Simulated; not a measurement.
# SbNiTb, PBE: a self-consistent calculation at fixed positions

Program: an electronic-structure code (development build), plane waves with its own PAW datasets. The cell is strained, with displaced atoms. It was generated, and needn't be a real material.

## Input

Lengths are in Å, energies in eV and positions fractional. Keys for the starting density, mixing and convergence are left out.

```yaml
crystal:
  lattice:
    - [0.024535, 3.212923, 3.153476]
    - [3.177129, 0.020606, 3.157405]
    - [3.180217, 3.219941, 0.017517]
  atoms:
    - { symbol: Sb, position: [0.03602, 0.998069, 0.905991] }
    - { symbol: Ni, position: [0.314163, 0.183604, 0.26813] }
    - { symbol: Tb, position: [0.633363, 0.483107, 0.270762] }
kpoints:
  mp_grid: { grid: [5, 5, 5], shift: [0.0, 0.5, 0.5] }
magnetization:
  spin_polarized: false
scf:
  occupations: { method: fermi_dirac }
  lower_state_search: "off"
hamiltonian:
  pseudopotentials: { kind: paw }
  xc: pbe
basis:
  ecutwfc: 420
```

## Result

- Free energy: -22263.7301 eV per cell, -7421.2434 eV per atom (its zero depends on the PAW datasets)
- Energy extrapolated to zero smearing: -22263.3315 eV per cell
- Valence electrons: 52
- k-points at the start of the run: 63
- Spin: not polarised

Electrons near each atom are the smooth valence density's integral over a sphere (radii in Å: Sb 1.40, Ni 1.38, Tb 1.40). The spheres may overlap, only waves up to 11 Å⁻¹ are summed, and the values aren't ionic charges.

| Atom | Electrons |
|---|---|
| Sb 1 | 13.41 |
| Ni 2 | 17.93 |
| Tb 3 | 17.16 |

Long-wave Fourier components of the smooth valence density, as its integral over the cell times exp(-iG·r), in electrons:

| h k l | d, Å | Re | Im |
|---|---|---|---|
| 1 1 1 | 3.688 | 1.01 | 9.91 |
| 0 0 1 | 3.660 | 5.15 | -22.3 |
| 0 1 0 | 3.656 | 3.08 | -14.9 |
| 1 0 0 | 3.650 | -4.63 | -6.05 |
| 1 0 1 | 3.206 | 6.67 | 17.3 |
| 0 1 1 | 3.166 | -5.43 | 13.2 |
| 1 1 0 | 3.147 | 4.06 | -10.2 |
| 1 1 2 | 2.263 | 10.1 | 10.6 |
| 2 1 1 | 2.251 | 25.4 | -5.69 |
| 1 -1 0 | 2.243 | 19.5 | -17.1 |
| 0 1 -1 | 2.241 | 17.5 | -6.51 |
| 1 2 1 | 2.240 | 23.0 | 12.5 |
| 1 0 -1 | 2.224 | 9.66 | -14.7 |
| 2 1 2 | 1.936 | -3.70 | -11.6 |

This state isn't known to be the ground state.
